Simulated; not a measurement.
# YFe6, r2SCAN: a self-consistent calculation at fixed positions

Program: an electronic-structure code (development build), plane waves with its own PAW datasets. The system is an isolated atom, molecule or cluster in a periodic box.

## Input

Lengths are in Å, energies in eV and positions fractional. Keys for the starting density, mixing and convergence are left out.

```yaml
crystal:
  lattice:
    - [14.534239, 0.0, 0.0]
    - [0.0, 14.534239, 0.0]
    - [0.0, 0.0, 14.534239]
  atoms:
    - { symbol: "Y", position: [0.5, 0.5, 0.5] }
    - { symbol: Fe, position: [0.615920409, 0.5, 0.343821276] }
    - { symbol: Fe, position: [0.384079591, 0.5, 0.343821276] }
    - { symbol: Fe, position: [0.384079591, 0.5, 0.656178724] }
    - { symbol: Fe, position: [0.5, 0.384079591, 0.656178724] }
    - { symbol: Fe, position: [0.5, 0.615920409, 0.656178724] }
    - { symbol: Fe, position: [0.615920409, 0.5, 0.656178724] }
kpoints:
  mp_grid: { grid: [1, 1, 1], shift: [0.0, 0.0, 0.0] }
magnetization:
  spin_polarized: false
scf:
  occupations: { method: fermi_dirac }
  lower_state_search: "off"
hamiltonian:
  pseudopotentials: { kind: paw }
  xc: r2scan
basis:
  ecutwfc: 500
```

## Result

- Free energy: -30742.2987 eV per cell, -4391.7570 eV per atom (its zero depends on the PAW datasets)
- Energy extrapolated to zero smearing: -30741.8194 eV per cell
- Valence electrons: 107
- k-points at the start of the run: 1
- Spin: not polarised

Electrons near each atom are the smooth valence density's integral over a sphere (radii in Å: Y 1.40, Fe 1.40). The spheres may overlap, only waves up to 11 Å⁻¹ are summed, and the values aren't ionic charges.

| Atom | Electrons |
|---|---|
| Y 1 | 8.86 |
| Fe 2 | 14.94 |
| Fe 3 | 14.94 |
| Fe 4 | 15.28 |
| Fe 5 | 15.29 |
| Fe 6 | 15.29 |
| Fe 7 | 15.28 |

Long-wave Fourier components of the smooth valence density, as its integral over the cell times exp(-iG·r), in electrons:

| h k l | d, Å | Re | Im |
|---|---|---|---|
| 0 0 1 | 14.534 | -63.0 | 26.0 |
| 0 1 0 | 14.534 | -97.0 | 0.00 |
| 1 0 0 | 14.534 | -89.0 | 0.00 |
| 0 1 1 | 10.277 | 57.4 | -19.2 |
| 0 1 -1 | 10.277 | 57.4 | 19.2 |
| 1 0 1 | 10.277 | 53.0 | -25.7 |
| 1 0 -1 | 10.277 | 53.0 | 25.7 |
| 1 1 0 | 10.277 | 79.6 | 0.00 |
| 1 -1 0 | 10.277 | 79.6 | 0.00 |
| 1 1 1 | 8.391 | -47.7 | 19.0 |
| 1 1 -1 | 8.391 | -47.7 | -19.0 |
| 1 -1 1 | 8.391 | -47.7 | 19.0 |
| 1 -1 -1 | 8.391 | -47.7 | -19.0 |
| 0 0 2 | 7.267 | -24.5 | -27.5 |

This state isn't known to be the ground state.
